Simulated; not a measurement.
# V4O8Rb2, PBE +U: a self-consistent calculation at fixed positions

Program: an electronic-structure code (development build), plane waves with its own PAW datasets. The cell is a known structure type with other elements put in, at an estimated volume. It was generated, and needn't be a real material.

## Input

Lengths are in Å, energies in eV and positions fractional. Keys for the starting density, mixing and convergence are left out.

```yaml
crystal:
  lattice:
    - [0.0, 6.12442311, 0.0]
    - [4.3996662, -3.06221155, 4.57860303]
    - [2.73199846, 0.0, -4.57860303]
  atoms:
    - { symbol: V, position: [0.6153, 0.4974, 0.2698] }
    - { symbol: V, position: [0.1179, 0.5026, 0.2302] }
    - { symbol: V, position: [0.3847, 0.5026, 0.7302] }
    - { symbol: V, position: [0.8821, 0.4974, 0.7698] }
    - { symbol: O, position: [0.4762, 0.7044, 0.4824] }
    - { symbol: O, position: [0.7718, 0.2956, 0.0176] }
    - { symbol: O, position: [0.5238, 0.2956, 0.5176] }
    - { symbol: O, position: [0.2282, 0.7044, 0.9824] }
    - { symbol: O, position: [0.2894, 0.3228, 0.0318] }
    - { symbol: O, position: [0.9666, 0.6772, 0.4682] }
    - { symbol: O, position: [0.7106, 0.6772, 0.9682] }
    - { symbol: O, position: [0.0334, 0.3228, 0.5318] }
    - { symbol: Rb, position: [0.301, 0.0, 0.75] }
    - { symbol: Rb, position: [0.699, 0.0, 0.25] }
kpoints:
  mp_grid: { grid: [4, 3, 4], shift: [0.0, 0.5, 0.0] }
magnetization:
  spin_polarized: true
scf:
  occupations: { method: methfessel_paxton, width: 0.2413 }
hamiltonian:
  pseudopotentials: { kind: paw }
  xc: pbe
  hubbard: { projectors: atomic, sites: [{ species: V, l: d, u_eff: 2.33 }] }
basis:
  ecutwfc: 420
```

## Result

- Free energy: -22722.1268 eV per cell, -1623.0091 eV per atom (its zero depends on the PAW datasets)
- Energy extrapolated to zero smearing: -22722.1376 eV per cell
- Valence electrons: 118
- k-points at the start of the run: 26
- Spin: collinear
- Total spin moment of the cell: about 6.0 μB

Electrons near each atom are the smooth valence density's integral over a sphere (radii in Å: V 1.40, O 0.95, Rb 1.40). The spheres may overlap, only waves up to 11 Å⁻¹ are summed, and the values aren't ionic charges. The spin moments are the program's own, from other spheres that don't overlap.

| Atom | Electrons | Spin moment, μB |
|---|---|---|
| V 1 | 12.24 | 1.32 |
| V 2 | 12.24 | 1.32 |
| V 3 | 12.24 | 1.32 |
| V 4 | 12.24 | 1.32 |
| O 5 | 5.60 | -0.11 |
| O 6 | 5.60 | -0.11 |
| O 7 | 5.60 | -0.11 |
| O 8 | 5.60 | -0.11 |
| O 9 | 5.63 | -0.07 |
| O 10 | 5.63 | -0.07 |
| O 11 | 5.63 | -0.07 |
| O 12 | 5.63 | -0.07 |
| Rb 13 | 7.62 | -0.01 |
| Rb 14 | 7.62 | -0.01 |

Long-wave Fourier components of the smooth valence density, as its integral over the cell times exp(-iG·r), in electrons:

| h k l | d, Å | Re | Im |
|---|---|---|---|
| 0 1 0 | 6.124 | -47.0 | 0.00 |
| 1 0 0 | 5.478 | -5.88 | 0.00 |
| 1 -1 0 | 5.478 | -5.88 | 0.00 |
| 1 0 -1 | 3.992 | -7.14 | 0.00 |
| 1 -1 1 | 3.992 | 7.14 | 0.00 |
| 1 0 1 | 3.546 | 11.4 | 0.00 |
| 1 -1 -1 | 3.546 | -11.4 | 0.00 |
| 1 1 0 | 3.397 | -3.04 | 0.00 |
| 1 -2 0 | 3.397 | -3.04 | 0.00 |
| 1 1 -1 | 3.173 | -10.5 | 0.00 |
| 1 -2 1 | 3.173 | 10.5 | 0.00 |
| 2 -1 0 | 3.062 | -10.9 | 0.00 |
| 0 2 0 | 3.062 | 15.5 | 0.00 |
| 2 0 0 | 2.739 | -2.44 | 0.00 |

This state isn't known to be the ground state.
